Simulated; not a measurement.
# Bi2Co2O6, PBE +U: a self-consistent calculation at fixed positions

Program: an electronic-structure code (development build), plane waves with its own PAW datasets. The cell is a known structure type with other elements put in, at an estimated volume. It was generated, and needn't be a real material.

## Input

Lengths are in Å, energies in eV and positions fractional. Keys for the starting density, mixing and convergence are left out.

```yaml
crystal:
  lattice:
    - [2.83004676, 4.901784, 0.0]
    - [-2.83004676, 4.901784, 0.0]
    - [-2.83004676, 1.63392462, 4.6947354]
  atoms:
    - { symbol: Bi, position: [0.0, 0.0, 0.0] }
    - { symbol: Bi, position: [0.5, 0.0, 0.5] }
    - { symbol: Co, position: [0.22084, 0.55832, 0.66252], spin: 3.0 }
    - { symbol: Co, position: [0.72084, 0.55832, 0.16252], spin: 3.0 }
    - { symbol: O, position: [0.40019, 0.66452, 0.85837] }
    - { symbol: O, position: [0.93529, 0.54182, 0.85837] }
    - { symbol: O, position: [0.52289, 0.07692, 0.85837] }
    - { symbol: O, position: [0.43529, 0.66452, 0.35837] }
    - { symbol: O, position: [0.02289, 0.54182, 0.35837] }
    - { symbol: O, position: [0.90019, 0.07692, 0.35837] }
kpoints:
  mp_grid: { grid: [4, 5, 4], shift: [0.5, 0.0, 0.0] }
magnetization:
  spin_polarized: true
scf:
  occupations: { method: fermi_dirac }
hamiltonian:
  pseudopotentials: { kind: paw }
  xc: pbe
  hubbard:
    projectors: all-electron-ortho-atomic
    sites: [{ species: Co, l: d, u_eff: 6.6 }, { species: O, l: p, u_eff: 0.0 }]
    v: [{ species: [Co, O], l: [d, p], v: 1.25, r_cut: 2.377 }]
basis:
  ecutwfc: 420
```

## Result

- Free energy: -38440.7745 eV per cell, -3844.0775 eV per atom (its zero depends on the PAW datasets)
- Energy extrapolated to zero smearing: -38440.7297 eV per cell
- Valence electrons: 100
- k-points at the start of the run: 40
- Spin: collinear
- Total spin moment of the cell: about 4.0 μB

Electrons near each atom are the smooth valence density's integral over a sphere (radii in Å: Bi 1.40, Co 1.39, O 0.95). The spheres may overlap, only waves up to 11 Å⁻¹ are summed, and the values aren't ionic charges. The spin moments are the program's own, from other spheres that don't overlap.

| Atom | Electrons | Spin moment, μB |
|---|---|---|
| Bi 1 | 12.58 | 0.00 |
| Bi 2 | 12.59 | 0.00 |
| Co 3 | 16.68 | 2.24 |
| Co 4 | 16.68 | 2.23 |
| O 5 | 5.60 | -0.14 |
| O 6 | 5.60 | -0.14 |
| O 7 | 5.60 | -0.14 |
| O 8 | 5.60 | -0.14 |
| O 9 | 5.60 | -0.14 |
| O 10 | 5.60 | -0.14 |

Long-wave Fourier components of the smooth valence density, as the integral over the cell of the density times exp(-iG·r), in electrons:

| h k l | d, Å | Re | Im |
|---|---|---|---|
| 1 1 1 | 4.023 | -12.1 | -16.7 |
| 0 1 0 | 4.023 | -12.1 | 16.7 |
| 1 0 -1 | 4.023 | -12.1 | 16.7 |
| 0 1 2 | 2.860 | 28.4 | 10.1 |
| 1 1 -1 | 2.860 | 28.4 | -10.1 |
| 1 0 1 | 2.860 | 28.4 | 10.1 |
| 1 2 1 | 2.830 | 29.1 | 0.00 |
| 2 1 0 | 2.830 | 29.2 | 0.00 |
| 1 -1 -1 | 2.830 | 29.2 | 0.00 |
| 1 0 -2 | 2.442 | -0.06 | -0.04 |
| 1 1 2 | 2.442 | -0.02 | 0.02 |
| 0 1 -1 | 2.442 | -0.04 | -0.03 |
| 1 2 2 | 2.424 | -8.43 | 6.78 |
| 1 2 0 | 2.424 | 8.48 | 6.84 |

A later search on this cell and these settings reached a state 1.7 meV per atom lower, so the state above isn't the ground state.
